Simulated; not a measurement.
# Ti2C2O6, PBE: a self-consistent calculation at fixed positions

Program: an electronic-structure code (development build), plane waves with its own PAW datasets. The cell is a known structure type with other elements put in, at an estimated volume. It was generated, and needn't be a real material.

## Input

Lengths are in Å, energies in eV and positions fractional. Keys for the starting density, mixing and convergence are left out.

```yaml
crystal:
  lattice:
    - [4.79518437, 0.0, 0.0]
    - [-2.39759268, 4.15275873, 0.0]
    - [-2.39759268, 1.38425291, 5.23765381]
  atoms:
    - { symbol: Ti, position: [0.0, 0.0, 0.0], spin: 1.0 }
    - { symbol: Ti, position: [0.5, 0.5, 0.5], spin: 1.0 }
    - { symbol: C, position: [0.25, 0.75, 0.75] }
    - { symbol: C, position: [0.75, 0.25, 0.25] }
    - { symbol: O, position: [0.51975, 0.75, 0.75] }
    - { symbol: O, position: [0.25, 0.01975, 0.75] }
    - { symbol: O, position: [0.98025, 0.48025, 0.75] }
    - { symbol: O, position: [0.48025, 0.25, 0.25] }
    - { symbol: O, position: [0.75, 0.98025, 0.25] }
    - { symbol: O, position: [0.01975, 0.51975, 0.25] }
kpoints:
  mp_grid: { grid: [5, 5, 4], shift: [0.0, 0.0, 0.0] }
magnetization:
  spin_polarized: true
scf:
  occupations: { method: fermi_dirac }
hamiltonian:
  pseudopotentials: { kind: paw }
  xc: pbe
basis:
  ecutwfc: 420
```

## Result

- Free energy: -8907.5348 eV per cell, -890.7535 eV per atom (its zero depends on the PAW datasets)
- Energy extrapolated to zero smearing: -8907.4136 eV per cell
- Valence electrons: 68
- k-points at the start of the run: 33
- Spin: collinear
- Total spin moment of the cell: about 4.0 μB

Electrons near each atom are the smooth valence density's integral over a sphere (radii in Å: Ti 1.40, C 1.06, O 0.95). The spheres may overlap, only waves up to 11 Å⁻¹ are summed, and the values aren't ionic charges. The spin moments are the program's own, from other spheres that don't overlap.

| Atom | Electrons | Spin moment, μB |
|---|---|---|
| Ti 1 | 10.91 | 1.33 |
| Ti 2 | 10.91 | 1.33 |
| C 3 | 5.89 | 0.05 |
| C 4 | 5.89 | 0.05 |
| O 5 | 5.97 | -0.01 |
| O 6 | 5.97 | -0.01 |
| O 7 | 5.97 | -0.01 |
| O 8 | 5.97 | -0.01 |
| O 9 | 5.97 | -0.01 |
| O 10 | 5.97 | -0.01 |

Long-wave Fourier components of the smooth valence density, as its integral over the cell times exp(-iG·r), in electrons:

| h k l | d, Å | Re | Im |
|---|---|---|---|
| 0 1 1 | 3.671 | 4.45 | 0.00 |
| 1 0 -1 | 3.671 | 4.45 | 0.00 |
| 1 -1 0 | 3.671 | 4.45 | 0.00 |
| 0 1 -1 | 2.854 | 24.4 | 0.00 |
| 1 0 1 | 2.854 | 24.4 | 0.00 |
| 1 -1 -2 | 2.854 | 24.4 | 0.00 |
| 0 0 2 | 2.619 | -14.5 | 0.00 |
| 1 1 0 | 2.398 | 5.91 | 0.00 |
| 1 -2 -1 | 2.398 | 5.91 | 0.00 |
| 2 -1 -1 | 2.398 | 5.91 | 0.00 |
| 1 1 1 | 2.180 | 15.1 | 0.00 |
| 1 1 -1 | 2.180 | -15.1 | 0.00 |
| 1 -2 0 | 2.180 | 15.1 | 0.00 |
| 1 -2 -2 | 2.180 | -15.1 | 0.00 |

This state isn't known to be the ground state.
